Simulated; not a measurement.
# Ba4H4Cl4, a composed functional: a self-consistent calculation at fixed positions

Program: an electronic-structure code (development build), plane waves with its own PAW datasets. The cell is strained, with displaced atoms. It was generated, and needn't be a real material.

## Input

Lengths are in Å, energies in eV and positions fractional. Keys for the starting density, mixing and convergence are left out.

```yaml
crystal:
  lattice:
    - [4.75506, 0.051526, -7.446709]
    - [0.007959, 4.489799, -0.026665]
    - [4.3252, -0.035607, 7.183613]
  atoms:
    - { symbol: Ba, position: [0.406574, 0.542526, 0.619713] }
    - { symbol: Ba, position: [0.891833, 0.490717, 0.109338] }
    - { symbol: Ba, position: [0.349783, 0.003954, 0.148732] }
    - { symbol: Ba, position: [0.860557, 0.966419, 0.63787] }
    - { symbol: H, position: [0.977438, 0.005787, 0.004528] }
    - { symbol: H, position: [0.500359, 0.981752, 0.484492] }
    - { symbol: H, position: [0.261531, 0.514278, 0.262007] }
    - { symbol: H, position: [0.749353, 0.49941, 0.747403] }
    - { symbol: Cl, position: [0.186838, 0.497542, 0.824372] }
    - { symbol: Cl, position: [0.682694, 0.496776, 0.342729] }
    - { symbol: Cl, position: [0.076354, 0.032466, 0.422943] }
    - { symbol: Cl, position: [0.56755, 0.016246, 0.914501] }
kpoints:
  mp_grid: { grid: [3, 4, 3], shift: [0.0, 0.0, 0.5] }
magnetization:
  spin_polarized: false
scf:
  occupations: { method: fermi_dirac, width: 0.0301 }
  lower_state_search: "off"
hamiltonian:
  pseudopotentials: { kind: paw }
  xc: { exchange: { rpw86: 0.65, b88: 0.35 }, correlation: pbe }
basis:
  ecutwfc: 420
```

## Result

- Free energy: -28423.8748 eV per cell, -2368.6562 eV per atom (its zero depends on the PAW datasets)
- Energy extrapolated to zero smearing: -28423.8748 eV per cell
- Valence electrons: 72
- k-points at the start of the run: 19
- Spin: not polarised

Electrons near each atom are the smooth valence density's integral over a sphere (radii in Å: Ba 1.40, H 0.66, Cl 1.28). The spheres may overlap, only waves up to 11 Å⁻¹ are summed, and the values aren't ionic charges.

| Atom | Electrons |
|---|---|
| Ba 1 | 7.32 |
| Ba 2 | 7.31 |
| Ba 3 | 7.31 |
| Ba 4 | 7.31 |
| H 5 | 0.64 |
| H 6 | 0.65 |
| H 7 | 0.64 |
| H 8 | 0.64 |
| Cl 9 | 6.22 |
| Cl 10 | 6.22 |
| Cl 11 | 6.22 |
| Cl 12 | 6.23 |

Long-wave Fourier components of the smooth valence density, as its integral over the cell times exp(-iG·r), in electrons:

| h k l | d, Å | Re | Im |
|---|---|---|---|
| 1 0 0 | 7.915 | -0.41 | 0.04 |
| 0 0 1 | 7.511 | -1.00 | 0.60 |
| 1 0 -1 | 7.306 | -3.23 | 0.42 |
| 1 0 1 | 4.534 | -0.12 | -2.65 |
| 0 1 0 | 4.489 | -0.06 | 0.65 |
| 2 0 -1 | 4.399 | -0.73 | 0.00 |
| 1 0 -2 | 4.190 | 0.94 | 2.80 |
| 2 0 0 | 3.957 | -0.12 | 5.44 |
| 1 1 0 | 3.920 | 0.23 | -1.93 |
| 1 -1 0 | 3.890 | 0.46 | 0.37 |
| 0 1 -1 | 3.860 | 2.07 | -1.05 |
| 0 1 1 | 3.848 | -2.08 | -2.18 |
| 1 1 -1 | 3.845 | 1.45 | -2.24 |
| 1 -1 -1 | 3.805 | -0.50 | -5.07 |

This state isn't known to be the ground state.
